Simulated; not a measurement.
# AgO6ReBa2, PBEsol: a self-consistent calculation at fixed positions

Program: an electronic-structure code (development build), plane waves with its own PAW datasets. The cell is a known structure type with other elements put in, then strained and with its atoms displaced. It was generated, and needn't be a real material.

## Input

Lengths are in Å, energies in eV and positions fractional. Keys for the starting density, mixing and convergence are left out.

```yaml
crystal:
  lattice:
    - [0.046216, 4.120331, 3.977602]
    - [3.979675, 0.030289, 3.993528]
    - [4.042954, 4.199536, -0.03299]
  atoms:
    - { symbol: Ag, position: [0.512669, 0.513943, 0.4849] }
    - { symbol: O, position: [0.738409, 0.201365, 0.299455] }
    - { symbol: O, position: [0.253947, 0.738395, 0.231787] }
    - { symbol: O, position: [0.273431, 0.750355, 0.747629] }
    - { symbol: O, position: [0.737505, 0.299552, 0.744274] }
    - { symbol: O, position: [0.225515, 0.251706, 0.735476] }
    - { symbol: O, position: [0.775452, 0.755076, 0.231168] }
    - { symbol: Re, position: [0.992045, 0.000175, 0.982185] }
    - { symbol: Ba, position: [0.279739, 0.254158, 0.23277] }
    - { symbol: Ba, position: [0.781804, 0.736584, 0.760857] }
kpoints:
  mp_grid: { grid: [4, 4, 4], shift: [0.0, 0.5, 0.0] }
magnetization:
  spin_polarized: false
scf:
  occupations: { method: fermi_dirac }
  lower_state_search: "off"
hamiltonian:
  pseudopotentials: { kind: paw }
  xc: pbesol
basis:
  ecutwfc: 420
```

## Result

- Free energy: -33351.5074 eV per cell, -3335.1507 eV per atom (its zero depends on the PAW datasets)
- Energy extrapolated to zero smearing: -33351.4386 eV per cell
- Valence electrons: 90
- k-points at the start of the run: 32
- Spin: not polarised

Electrons near each atom are the smooth valence density's integral over a sphere (radii in Å: Ag 1.40, O 0.95, Re 1.40, Ba 1.40). The spheres may overlap, only waves up to 11 Å⁻¹ are summed, and the values aren't ionic charges.

| Atom | Electrons |
|---|---|
| Ag 1 | 18.76 |
| O 2 | 5.64 |
| O 3 | 5.63 |
| O 4 | 5.71 |
| O 5 | 5.66 |
| O 6 | 5.67 |
| O 7 | 5.76 |
| Re 8 | 14.25 |
| Ba 9 | 7.43 |
| Ba 10 | 7.44 |

Long-wave Fourier components of the smooth valence density, as its integral over the cell times exp(-iG·r), in electrons:

| h k l | d, Å | Re | Im |
|---|---|---|---|
| 0 0 1 | 4.735 | -4.61 | 0.04 |
| 1 1 1 | 4.684 | -0.45 | 2.92 |
| 0 1 0 | 4.638 | -5.46 | 1.80 |
| 1 0 0 | 4.615 | -4.51 | 1.76 |
| 1 0 1 | 4.143 | 24.6 | 1.87 |
| 1 1 0 | 4.002 | 24.4 | 0.21 |
| 0 1 1 | 3.987 | 24.3 | 1.09 |
| 1 1 2 | 2.912 | 17.5 | 4.30 |
| 0 1 -1 | 2.896 | 16.8 | 2.21 |
| 2 1 1 | 2.861 | 16.9 | -3.63 |
| 1 -1 0 | 2.835 | 17.3 | -0.29 |
| 1 0 -1 | 2.830 | 17.2 | -4.27 |
| 1 2 1 | 2.819 | 16.5 | -4.00 |
| 1 0 2 | 2.510 | -8.18 | 1.02 |

This state isn't known to be the ground state.
